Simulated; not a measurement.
# Pd3Gd3Mg3, a composed functional: a self-consistent calculation at fixed positions

Program: an electronic-structure code (development build), plane waves with its own PAW datasets. The cell is a slab in vacuum. It was generated, and needn't be a real material.

## Input

Lengths are in Å, energies in eV and positions fractional. Keys for the starting density, mixing and convergence are left out.

```yaml
crystal:
  lattice:
    - [4.086074, 0.0, 0.0]
    - [0.331782, 7.441397, 0.0]
    - [0.0, 0.0, 17.4964]
  atoms:
    - { symbol: Pd, position: [0.570072, 0.931506, 0.272928] }
    - { symbol: Pd, position: [0.533824, 0.443147, 0.156172] }
    - { symbol: Gd, position: [0.980496, 0.351548, 0.046816] }
    - { symbol: Gd, position: [0.062585, 0.220255, 0.282701] }
    - { symbol: Gd, position: [0.044086, 0.735444, 0.202334] }
    - { symbol: Pd, position: [0.005277, 0.96666, 0.036733] }
    - { symbol: Mg, position: [0.482593, 0.714874, 0.048527] }
    - { symbol: Mg, position: [0.490604, 0.053774, 0.142726] }
    - { symbol: Mg, position: [0.471799, 0.570786, 0.333741] }
kpoints:
  mp_grid: { grid: [5, 3, 1], shift: [0.0, 0.0, 0.0] }
magnetization:
  spin_polarized: false
scf:
  occupations: { method: fermi_dirac, width: 0.0702 }
  lower_state_search: standard
hamiltonian:
  pseudopotentials: { kind: paw }
  xc: { exchange: r2scan, correlation: pbe }
basis:
  ecutwfc: 500
```

## Result

- Free energy: -54746.5939 eV per cell, -6082.9549 eV per atom (its zero depends on the PAW datasets)
- Valence electrons: 138
- Spin: not polarised

Electrons near each atom are the smooth valence density's integral over a sphere (radii in Å: Pd 1.40, Gd 1.40, Mg 1.40). The spheres may overlap, only waves up to 11 Å⁻¹ are summed, and the values aren't ionic charges.

| Atom | Electrons |
|---|---|
| Pd 1 | 17.42 |
| Pd 2 | 17.32 |
| Gd 3 | 15.87 |
| Gd 4 | 15.79 |
| Gd 5 | 15.90 |
| Pd 6 | 17.24 |
| Mg 7 | 8.93 |
| Mg 8 | 9.09 |
| Mg 9 | 8.78 |

Long-wave Fourier components of the smooth valence density, as its integral over the cell times exp(-iG·r), in electrons:

| h k l | d, Å | Re | Im |
|---|---|---|---|
| 0 0 1 | 17.496 | 53.7 | -94.8 |
| 0 0 2 | 8.748 | -21.8 | -37.1 |
| 0 1 0 | 7.441 | 6.30 | 2.01 |
| 0 1 1 | 6.848 | 5.26 | -3.95 |
| 0 1 -1 | 6.848 | -0.06 | 2.92 |
| 0 0 3 | 5.832 | 15.9 | 0.22 |
| 0 1 2 | 5.668 | -1.81 | -0.28 |
| 0 1 -2 | 5.668 | -3.18 | -8.18 |
| 0 1 3 | 4.590 | 6.55 | 7.08 |
| 0 1 -3 | 4.590 | 17.6 | -15.9 |
| 0 0 4 | 4.374 | 21.3 | -30.5 |
| 1 0 0 | 4.082 | 0.99 | -1.17 |
| 1 0 1 | 3.975 | 11.3 | 10.3 |
| 1 0 -1 | 3.975 | 13.8 | -7.64 |

This state isn't known to be the ground state.
